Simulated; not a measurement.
# HoPt3, PBE: a self-consistent calculation at fixed positions

Program: an electronic-structure code (development build), plane waves with its own PAW datasets. The cell is a known structure type with other elements put in, then strained and with its atoms displaced. It was generated, and needn't be a real material.

## Input

Lengths are in Å, energies in eV and positions fractional. Keys for the starting density, mixing and convergence are left out.

```yaml
crystal:
  lattice:
    - [4.166021, -0.053265, -0.022289]
    - [-0.053265, 4.021713, -0.066167]
    - [-0.022289, -0.066167, 4.048783]
  atoms:
    - { symbol: Ho, position: [0.003729, 0.017913, 0.001668] }
    - { symbol: Pt, position: [0.037611, 0.488286, 0.468855] }
    - { symbol: Pt, position: [0.498877, 0.02962, 0.494577] }
    - { symbol: Pt, position: [0.506033, 0.469032, 0.010955] }
kpoints:
  mp_grid: { grid: [4, 5, 5], shift: [0.0, 0.0, 0.0] }
magnetization:
  spin_polarized: true
scf:
  occupations: { method: fermi_dirac }
hamiltonian:
  pseudopotentials: { kind: paw }
  xc: pbe
basis:
  ecutwfc: 420
```

## Result

- Free energy: -48891.3529 eV per cell, -12222.8382 eV per atom (its zero depends on the PAW datasets)
- Energy extrapolated to zero smearing: -48891.3021 eV per cell
- Valence electrons: 75
- k-points at the start of the run: 51
- Spin: collinear
- Total spin moment of the cell: about 4.0 μB

Electrons near each atom are the smooth valence density's integral over a sphere (radii in Å: Ho 1.40, Pt 1.40). The spheres may overlap, only waves up to 11 Å⁻¹ are summed, and the values aren't ionic charges. The spin moments are the program's own, from other spheres that don't overlap.

| Atom | Electrons | Spin moment, μB |
|---|---|---|
| Ho 1 | 19.18 | 3.83 |
| Pt 2 | 17.09 | 0.04 |
| Pt 3 | 17.08 | 0.04 |
| Pt 4 | 17.09 | 0.04 |

Long-wave Fourier components of the smooth valence density, as its integral over the cell times exp(-iG·r), in electrons:

| h k l | d, Å | Re | Im |
|---|---|---|---|
| 1 0 0 | 4.165 | 2.16 | -3.16 |
| 0 0 1 | 4.047 | 2.77 | -4.19 |
| 0 1 0 | 4.019 | 2.50 | -7.90 |
| 1 -1 0 | 2.931 | 2.99 | -0.06 |
| 1 0 -1 | 2.919 | 3.60 | 3.67 |
| 0 1 -1 | 2.900 | 3.12 | -3.09 |
| 1 0 1 | 2.886 | 2.67 | 1.49 |
| 1 1 0 | 2.855 | 2.68 | 3.34 |
| 0 1 1 | 2.806 | 2.38 | 1.36 |
| 1 -1 1 | 2.392 | 35.7 | -0.68 |
| 1 1 -1 | 2.368 | 34.9 | -4.18 |
| 1 -1 -1 | 2.356 | 34.3 | -2.94 |
| 1 1 1 | 2.299 | 34.3 | -1.73 |
| 2 0 0 | 2.082 | 29.4 | -4.00 |

This state isn't known to be the ground state. An open f shell has many self-consistent states, and a run often ends in a higher one.
